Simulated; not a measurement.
# H8F2N2, PBEsol: a self-consistent calculation at fixed positions

Program: an electronic-structure code (development build), plane waves with its own PAW datasets. The cell is strained, with displaced atoms. It was generated, and needn't be a real material.

## Input

Lengths are in Å, energies in eV and positions fractional. Keys for the starting density, mixing and convergence are left out.

```yaml
crystal:
  lattice:
    - [2.134794, 3.887873, -0.178004]
    - [-2.223155, 3.938888, -0.150021]
    - [-0.045158, -0.30563, 7.4518]
  atoms:
    - { symbol: H, position: [0.437511, 0.104963, 0.430905] }
    - { symbol: H, position: [0.920962, 0.537468, 0.926998] }
    - { symbol: H, position: [0.452484, 0.462334, 0.430012] }
    - { symbol: H, position: [0.535877, 0.9057, 0.934557] }
    - { symbol: H, position: [0.090805, 0.471229, 0.429325] }
    - { symbol: H, position: [0.541873, 0.530463, 0.93459] }
    - { symbol: H, position: [0.342156, 0.32233, 0.211447] }
    - { symbol: H, position: [0.665034, 0.655206, 0.706051] }
    - { symbol: F, position: [0.314766, 0.341655, 0.995925] }
    - { symbol: F, position: [0.681979, 0.654653, 0.496383] }
    - { symbol: "N", position: [0.329059, 0.325742, 0.378823] }
    - { symbol: "N", position: [0.663097, 0.662041, 0.874683] }
kpoints:
  mp_grid: { grid: [5, 5, 3], shift: [0.5, 0.5, 0.0] }
magnetization:
  spin_polarized: false
scf:
  occupations: { method: fermi_dirac }
  lower_state_search: "off"
hamiltonian:
  pseudopotentials: { kind: paw }
  xc: pbesol
total_charge: -1
basis:
  ecutwfc: 420
```

## Result

- Free energy: -2484.7673 eV per cell, -207.0639 eV per atom (its zero depends on the PAW datasets)
- Energy extrapolated to zero smearing: -2484.7492 eV per cell
- Valence electrons: 33
- k-points at the start of the run: 38
- Spin: not polarised

Electrons near each atom are the smooth valence density's integral over a sphere (radii in Å: H 0.66, F 0.96, N 1.02). The spheres may overlap, only waves up to 11 Å⁻¹ are summed, and the values aren't ionic charges.

| Atom | Electrons |
|---|---|
| H 1 | 1.10 |
| H 2 | 0.96 |
| H 3 | 0.88 |
| H 4 | 0.94 |
| H 5 | 1.01 |
| H 6 | 0.78 |
| H 7 | 0.62 |
| H 8 | 0.63 |
| F 9 | 6.70 |
| F 10 | 6.70 |
| N 11 | 5.64 |
| N 12 | 5.49 |

Long-wave Fourier components of the smooth valence density, as its integral over the cell times exp(-iG·r), in electrons:

| h k l | d, Å | Re | Im |
|---|---|---|---|
| 0 0 1 | 7.432 | -0.09 | 0.07 |
| 1 1 0 | 3.902 | -12.6 | -0.38 |
| 0 1 0 | 3.843 | -12.8 | -0.30 |
| 1 0 0 | 3.766 | -10.9 | -0.28 |
| 0 0 2 | 3.716 | 13.6 | 10.8 |
| 1 1 -1 | 3.580 | -5.88 | 4.01 |
| 0 1 -1 | 3.454 | 5.93 | -3.89 |
| 1 0 -1 | 3.432 | 5.89 | -4.95 |
| 0 1 1 | 3.375 | -5.79 | -4.41 |
| 1 1 1 | 3.343 | 5.91 | 4.53 |
| 1 0 1 | 3.291 | -5.69 | -5.12 |
| 1 1 -2 | 2.810 | -6.10 | 4.32 |
| 1 0 -2 | 2.717 | -4.79 | 3.70 |
| 0 1 -2 | 2.711 | -6.29 | 3.93 |

This state isn't known to be the ground state.
